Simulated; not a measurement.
# Si2Ta2Br2, PBE: a self-consistent calculation at fixed positions

Program: an electronic-structure code (development build), plane waves with its own PAW datasets. The cell is a known structure type with other elements put in, then strained and with its atoms displaced. It was generated, and needn't be a real material.

## Input

Lengths are in Å, energies in eV and positions fractional. Keys for the starting density, mixing and convergence are left out.

```yaml
crystal:
  lattice:
    - [4.367197, 0.001442, 0.008268]
    - [-2.182349, 3.740858, 0.009188]
    - [0.015486, 0.028814, 8.167754]
  atoms:
    - { symbol: Si, position: [0.330439, 0.675687, 0.742886] }
    - { symbol: Si, position: [0.654581, 0.341939, 0.247225] }
    - { symbol: Ta, position: [0.357147, 0.66541, 0.257698] }
    - { symbol: Ta, position: [0.649013, 0.297168, 0.739089] }
    - { symbol: Br, position: [0.966266, 0.963013, 0.991628] }
    - { symbol: Br, position: [0.010139, 0.987261, 0.488332] }
kpoints:
  mp_grid: { grid: [5, 5, 3], shift: [0.5, 0.0, 0.0] }
magnetization:
  spin_polarized: false
scf:
  occupations: { method: fermi_dirac }
  lower_state_search: "off"
hamiltonian:
  pseudopotentials: { kind: paw }
  xc: pbe
basis:
  ecutwfc: 420
```

## Result

- Free energy: -26696.5481 eV per cell, -4449.4247 eV per atom (its zero depends on the PAW datasets)
- Energy extrapolated to zero smearing: -26696.4472 eV per cell
- Valence electrons: 48
- k-points at the start of the run: 38
- Spin: not polarised

Electrons near each atom are the smooth valence density's integral over a sphere (radii in Å: Si 1.40, Ta 1.40, Br 1.40). The spheres may overlap, only waves up to 11 Å⁻¹ are summed, and the values aren't ionic charges.

| Atom | Electrons |
|---|---|
| Si 1 | 3.60 |
| Si 2 | 3.59 |
| Ta 3 | 11.11 |
| Ta 4 | 11.11 |
| Br 5 | 5.96 |
| Br 6 | 5.99 |

Long-wave Fourier components of the smooth valence density, as its integral over the cell times exp(-iG·r), in electrons:

| h k l | d, Å | Re | Im |
|---|---|---|---|
| 0 0 1 | 8.168 | -1.44 | -0.14 |
| 0 0 2 | 4.084 | -13.2 | 0.46 |
| 1 0 0 | 3.773 | -4.10 | 0.67 |
| 1 -1 0 | 3.771 | -1.67 | 0.25 |
| 0 1 0 | 3.741 | -0.54 | 0.57 |
| 1 0 1 | 3.434 | -8.74 | 1.20 |
| 1 -1 -1 | 3.424 | -9.62 | 2.59 |
| 1 -1 1 | 3.423 | 10.7 | -1.77 |
| 1 0 -1 | 3.416 | 9.71 | 0.60 |
| 0 1 1 | 3.411 | 11.1 | 2.31 |
| 0 1 -1 | 3.393 | -10.4 | -1.10 |
| 1 0 2 | 2.781 | 14.0 | 1.06 |
| 1 -1 -2 | 2.771 | 12.4 | -2.01 |
| 1 -1 2 | 2.770 | 10.2 | -0.15 |

This state isn't known to be the ground state.
